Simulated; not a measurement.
# Sb2Mg2Ag2, PBEsol: a self-consistent calculation at fixed positions

Program: an electronic-structure code (development build), plane waves with its own PAW datasets. The cell is a crystal's, with a point defect. It was generated, and needn't be a real material.

## Input

Lengths are in Å, energies in eV and positions fractional. Keys for the starting density, mixing and convergence are left out.

```yaml
crystal:
  lattice:
    - [4.405082, 0.013192, 0.032125]
    - [0.013192, 4.405404, 0.022442]
    - [0.050075, 0.034982, 6.925055]
  atoms:
    - { symbol: Sb, position: [0.288498, 0.24344, 0.700455] }
    - { symbol: Mg, position: [0.714488, 0.768937, 0.245514] }
    - { symbol: Ag, position: [0.741871, 0.236395, 0.007463] }
    - { symbol: Ag, position: [0.277404, 0.751834, 0.014841] }
    - { symbol: Sb, position: [0.210566, 0.232573, 0.334204] }
    - { symbol: Mg, position: [0.768043, 0.744726, 0.683091] }
kpoints:
  mp_grid: { grid: [4, 4, 3], shift: [0.0, 0.5, 0.5] }
magnetization:
  spin_polarized: false
scf:
  occupations: { method: fermi_dirac }
  lower_state_search: "off"
hamiltonian:
  pseudopotentials: { kind: paw }
  xc: pbesol
basis:
  ecutwfc: 420
```

## Result

- Free energy: -31684.3308 eV per cell, -5280.7218 eV per atom (its zero depends on the PAW datasets)
- Energy extrapolated to zero smearing: -31684.2910 eV per cell
- Valence electrons: 88
- k-points at the start of the run: 24
- Spin: not polarised

Electrons near each atom are the smooth valence density's integral over a sphere (radii in Å: Sb 1.40, Mg 1.40, Ag 1.40). The spheres may overlap, only waves up to 11 Å⁻¹ are summed, and the values aren't ionic charges.

| Atom | Electrons |
|---|---|
| Sb 1 | 13.21 |
| Mg 2 | 9.03 |
| Ag 3 | 18.06 |
| Ag 4 | 18.07 |
| Sb 5 | 13.15 |
| Mg 6 | 8.80 |

Long-wave Fourier components of the smooth valence density, as the integral over the cell of the density times exp(-iG·r), in electrons:

| h k l | d, Å | Re | Im |
|---|---|---|---|
| 0 0 1 | 6.924 | 20.5 | -2.08 |
| 0 1 0 | 4.405 | 3.94 | -6.35 |
| 1 0 0 | 4.405 | -4.31 | -5.83 |
| 1 0 1 | 3.741 | -3.33 | 3.72 |
| 0 1 1 | 3.734 | 3.13 | 3.69 |
| 0 1 -1 | 3.700 | -1.46 | 7.26 |
| 1 0 -1 | 3.692 | -4.93 | 7.26 |
| 0 0 2 | 3.462 | 1.98 | -7.07 |
| 1 1 0 | 3.124 | -6.18 | -2.15 |
| 1 -1 0 | 3.106 | 5.87 | 2.64 |
| 1 1 1 | 2.866 | 27.6 | -2.01 |
| 1 -1 1 | 2.837 | -26.5 | 4.91 |
| 1 -1 -1 | 2.830 | -39.7 | 1.06 |
| 1 1 -1 | 2.829 | 38.2 | 2.28 |

This state isn't known to be the ground state.
